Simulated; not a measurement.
# Br2N2Zr2Ca2F4, a composed functional: a self-consistent calculation at fixed positions

Program: an electronic-structure code (development build), plane waves with its own PAW datasets. The cell is a stack of two films. It was generated, and needn't be a real material.

## Input

Lengths are in Å, energies in eV and positions fractional. Keys for the starting density, mixing and convergence are left out.

```yaml
crystal:
  lattice:
    - [3.797462, -0.044519, 0.021889]
    - [-0.047825, 4.140159, -0.084428]
    - [0.086377, -0.310145, 14.277399]
  atoms:
    - { symbol: Br, position: [0.719229, 0.632783, 0.323158] }
    - { symbol: Br, position: [0.229302, 0.161727, 0.505499] }
    - { symbol: "N", position: [0.712959, 0.604757, 0.10163] }
    - { symbol: "N", position: [0.295592, 0.124626, 0.149375] }
    - { symbol: Zr, position: [0.275094, 0.618648, 0.18272] }
    - { symbol: Zr, position: [0.715378, 0.12174, 0.059597] }
    - { symbol: Ca, position: [0.486178, 0.847077, 0.649445] }
    - { symbol: Ca, position: [0.986915, 0.361873, 0.84847] }
    - { symbol: F, position: [0.937332, 0.879546, 0.744707] }
    - { symbol: F, position: [0.457509, 0.335065, 0.949552] }
    - { symbol: F, position: [0.472165, 0.402873, 0.745614] }
    - { symbol: F, position: [0.991716, 0.90131, 0.936435] }
kpoints:
  mp_grid: { grid: [5, 4, 2], shift: [0.0, 0.5, 0.0] }
magnetization:
  spin_polarized: false
scf:
  occupations: { method: fermi_dirac }
  lower_state_search: "off"
hamiltonian:
  pseudopotentials: { kind: paw }
  xc: { exchange: r2scan, correlation: pbesol }
total_charge: -1
basis:
  ecutwfc: 500
```

## Result

- Free energy: -21683.5826 eV per cell, -1806.9652 eV per atom (its zero depends on the PAW datasets)
- Energy extrapolated to zero smearing: -21683.5159 eV per cell
- Valence electrons: 97
- k-points at the start of the run: 20
- Spin: not polarised

Electrons near each atom are the smooth valence density's integral over a sphere (radii in Å: Br 1.40, N 1.02, Zr 1.40, Ca 1.40, F 0.96). The spheres may overlap, only waves up to 11 Å⁻¹ are summed, and the values aren't ionic charges.

| Atom | Electrons |
|---|---|
| Br 1 | 6.23 |
| Br 2 | 6.17 |
| N 3 | 5.11 |
| N 4 | 5.08 |
| Zr 5 | 10.36 |
| Zr 6 | 10.41 |
| Ca 7 | 8.48 |
| Ca 8 | 8.44 |
| F 9 | 6.78 |
| F 10 | 6.81 |
| F 11 | 6.77 |
| F 12 | 6.78 |

Long-wave Fourier components of the smooth valence density, as its integral over the cell times exp(-iG·r), in electrons:

| h k l | d, Å | Re | Im |
|---|---|---|---|
| 0 0 1 | 14.268 | 25.0 | 6.76 |
| 0 0 2 | 7.134 | -5.67 | -11.5 |
| 0 0 3 | 4.756 | -3.28 | -6.62 |
| 0 1 0 | 4.136 | -0.25 | -1.72 |
| 0 1 -1 | 4.018 | -6.64 | -13.6 |
| 0 1 1 | 3.929 | 1.76 | -2.89 |
| 1 0 0 | 3.796 | -5.30 | -0.07 |
| 1 0 1 | 3.679 | 2.20 | 10.2 |
| 1 0 -1 | 3.659 | 5.88 | 2.03 |
| 0 1 -2 | 3.645 | 3.16 | -5.41 |
| 0 0 4 | 3.567 | -0.96 | 8.62 |
| 0 1 2 | 3.515 | 18.0 | -19.2 |
| 1 0 2 | 3.367 | -3.34 | 18.9 |
| 1 0 -2 | 3.336 | 3.97 | -12.0 |

This state isn't known to be the ground state.
